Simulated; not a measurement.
# O2S2La2Cu, r2SCAN: a self-consistent calculation at fixed positions

Program: an electronic-structure code (development build), plane waves with its own PAW datasets. The cell is a crystal's, with a point defect. It was generated, and needn't be a real material.

## Input

Lengths are in Å, energies in eV and positions fractional. Keys for the starting density, mixing and convergence are left out.

```yaml
crystal:
  lattice:
    - [3.855972, 0.00257, 0.013252]
    - [0.00257, 4.048093, 0.008192]
    - [0.028246, 0.017459, 8.397397]
  atoms:
    - { symbol: O, position: [0.274563, 0.720413, 0.023618] }
    - { symbol: O, position: [0.763494, 0.274777, 0.988778] }
    - { symbol: S, position: [0.230109, 0.224022, 0.628314] }
    - { symbol: S, position: [0.718478, 0.797622, 0.320568] }
    - { symbol: La, position: [0.213735, 0.256934, 0.132336] }
    - { symbol: La, position: [0.760912, 0.808203, 0.856113] }
    - { symbol: Cu, position: [0.257869, 0.750437, 0.526996] }
kpoints:
  mp_grid: { grid: [5, 5, 2], shift: [0.0, 0.5, 0.5] }
magnetization:
  spin_polarized: true
  magnetic_field: -3.47
scf:
  occupations: { method: fermi_dirac }
hamiltonian:
  pseudopotentials: { kind: paw }
  xc: r2scan
basis:
  ecutwfc: 500
```

## Result

- Free energy: -22119.8049 eV per cell, -3159.9721 eV per atom (its zero depends on the PAW datasets)
- Energy extrapolated to zero smearing: -22119.7417 eV per cell
- Valence electrons: 65
- k-points at the start of the run: 25
- Spin: collinear, with every site's spin moment under 0.01 μB

Electrons near each atom are the smooth valence density's integral over a sphere (radii in Å: O 0.95, S 1.32, La 1.40, Cu 1.40). The spheres may overlap, only waves up to 11 Å⁻¹ are summed, and the values aren't ionic charges.

| Atom | Electrons |
|---|---|
| O 1 | 5.82 |
| O 2 | 5.85 |
| S 3 | 5.44 |
| S 4 | 5.24 |
| La 5 | 8.53 |
| La 6 | 8.30 |
| Cu 7 | 18.66 |

Long-wave Fourier components of the smooth valence density, as its integral over the cell times exp(-iG·r), in electrons:

| h k l | d, Å | Re | Im |
|---|---|---|---|
| 0 0 1 | 8.397 | -0.35 | 1.99 |
| 0 0 2 | 4.199 | 21.0 | -7.36 |
| 0 1 0 | 4.048 | 1.96 | 15.5 |
| 1 0 0 | 3.856 | 0.26 | -15.7 |
| 0 1 1 | 3.652 | -5.46 | -13.8 |
| 0 1 -1 | 3.641 | 2.30 | -16.3 |
| 1 0 1 | 3.513 | 0.67 | 16.2 |
| 1 0 -1 | 3.495 | 2.15 | 15.5 |
| 0 1 2 | 2.920 | -7.27 | 13.3 |
| 0 1 -2 | 2.908 | 2.65 | 9.74 |
| 1 0 2 | 2.850 | -18.9 | -15.8 |
| 1 0 -2 | 2.830 | 17.1 | -14.2 |
| 0 0 3 | 2.799 | -6.16 | 7.34 |
| 1 1 0 | 2.794 | 11.5 | -1.25 |

This state isn't known to be the ground state.
